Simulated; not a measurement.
# Zr8O15N, r2SCAN: a self-consistent calculation at fixed positions

Program: an electronic-structure code (development build), plane waves with its own PAW datasets. The cell is a crystal's, with a point defect. It was generated, and needn't be a real material.

## Input

Lengths are in Å, energies in eV and positions fractional. Keys for the starting density, mixing and convergence are left out.

```yaml
crystal:
  lattice:
    - [0.0, 5.15745235, 5.15745235]
    - [5.15745235, 0.0, 5.15745235]
    - [5.15745235, 5.15745235, 0.0]
  atoms:
    - { symbol: Zr, position: [0.999698699, 0.999698699, 0.999698699] }
    - { symbol: Zr, position: [0.999698699, 0.999698699, 0.500903903] }
    - { symbol: Zr, position: [0.999698699, 0.500903903, 0.999698699] }
    - { symbol: Zr, position: [0.0, 0.5, 0.5] }
    - { symbol: Zr, position: [0.500903903, 0.999698699, 0.999698699] }
    - { symbol: Zr, position: [0.5, 0.0, 0.5] }
    - { symbol: Zr, position: [0.5, 0.5, 0.0] }
    - { symbol: Zr, position: [0.5, 0.5, 0.5] }
    - { symbol: O, position: [0.125, 0.125, 0.125] }
    - { symbol: O, position: [0.125, 0.125, 0.625] }
    - { symbol: O, position: [0.125, 0.625, 0.125] }
    - { symbol: O, position: [0.125, 0.625, 0.625] }
    - { symbol: O, position: [0.625, 0.125, 0.125] }
    - { symbol: O, position: [0.625, 0.125, 0.625] }
    - { symbol: O, position: [0.625, 0.625, 0.125] }
    - { symbol: O, position: [0.625, 0.625, 0.625] }
    - { symbol: O, position: [0.375, 0.375, 0.375] }
    - { symbol: O, position: [0.375, 0.375, 0.875] }
    - { symbol: O, position: [0.375, 0.875, 0.375] }
    - { symbol: O, position: [0.375, 0.875, 0.875] }
    - { symbol: O, position: [0.875, 0.375, 0.375] }
    - { symbol: O, position: [0.875, 0.375, 0.875] }
    - { symbol: O, position: [0.875, 0.875, 0.375] }
    - { symbol: "N", position: [0.875, 0.875, 0.875], spin: 1.0 }
kpoints:
  mp_grid: { grid: [3, 3, 3], shift: [0.0, 0.0, 0.0] }
magnetization:
  spin_polarized: true
scf:
  occupations: { method: gaussian, width: 0.0324 }
hamiltonian:
  pseudopotentials: { kind: paw }
  xc: r2scan
basis:
  ecutwfc: 500
```

## Result

- Free energy: -42517.2000 eV per cell, -1771.5500 eV per atom (its zero depends on the PAW datasets)
- Energy extrapolated to zero smearing: -42517.2000 eV per cell
- Valence electrons: 191
- k-points at the start of the run: 14 (the crystal's symmetry wasn't imposed)
- Spin: collinear
- Total spin moment of the cell: about 1.0 μB

Electrons near each atom are the smooth valence density's integral over a sphere (radii in Å: Zr 1.40, O 0.95, N 1.02). The spheres may overlap, only waves up to 11 Å⁻¹ are summed, and the values aren't ionic charges. The spin moments are the program's own, from other spheres that don't overlap.

| Atom | Electrons | Spin moment, μB |
|---|---|---|
| Zr 1 | 10.03 | -0.01 |
| Zr 2 | 10.01 | 0.02 |
| Zr 3 | 10.03 | -0.01 |
| Zr 4 | 9.99 | 0.00 |
| Zr 5 | 10.03 | -0.01 |
| Zr 6 | 9.99 | 0.00 |
| Zr 7 | 9.98 | 0.00 |
| Zr 8 | 9.99 | 0.00 |
| O 9 | 5.79 | 0.07 |
| O 10 | 5.80 | 0.03 |
| O 11 | 5.80 | 0.04 |
| O 12 | 5.80 | 0.03 |
| O 13 | 5.80 | 0.04 |
| O 14 | 5.80 | 0.03 |
| O 15 | 5.80 | 0.04 |
| O 16 | 5.80 | 0.01 |
| O 17 | 5.80 | 0.03 |
| O 18 | 5.80 | 0.01 |
| O 19 | 5.81 | 0.00 |
| O 20 | 5.80 | 0.01 |
| O 21 | 5.81 | 0.00 |
| O 22 | 5.80 | 0.01 |
| O 23 | 5.81 | 0.00 |
| N 24 | 4.91 | 0.56 |

Long-wave Fourier components of the smooth valence density, as its integral over the cell times exp(-iG·r), in electrons:

| h k l | d, Å | Re | Im |
|---|---|---|---|
| 0 1 0 | 5.955 | -0.70 | -0.61 |
| 1 0 0 | 5.955 | -0.70 | -0.61 |
| 1 1 1 | 5.955 | 0.70 | -0.61 |
| 0 0 1 | 5.955 | -0.69 | -0.58 |
| 0 1 1 | 5.157 | 0.00 | -0.91 |
| 1 0 1 | 5.157 | 0.00 | -0.91 |
| 1 1 0 | 5.157 | 0.00 | -0.91 |
| 1 2 1 | 3.647 | 1.11 | 0.00 |
| 1 -1 0 | 3.647 | -1.11 | 0.00 |
| 2 1 1 | 3.647 | 1.11 | 0.00 |
| 0 1 -1 | 3.647 | -0.99 | 0.00 |
| 1 0 -1 | 3.647 | -0.99 | 0.00 |
| 1 1 2 | 3.647 | 0.99 | 0.00 |
| 0 2 1 | 3.110 | 0.81 | -0.77 |

This state isn't known to be the ground state.
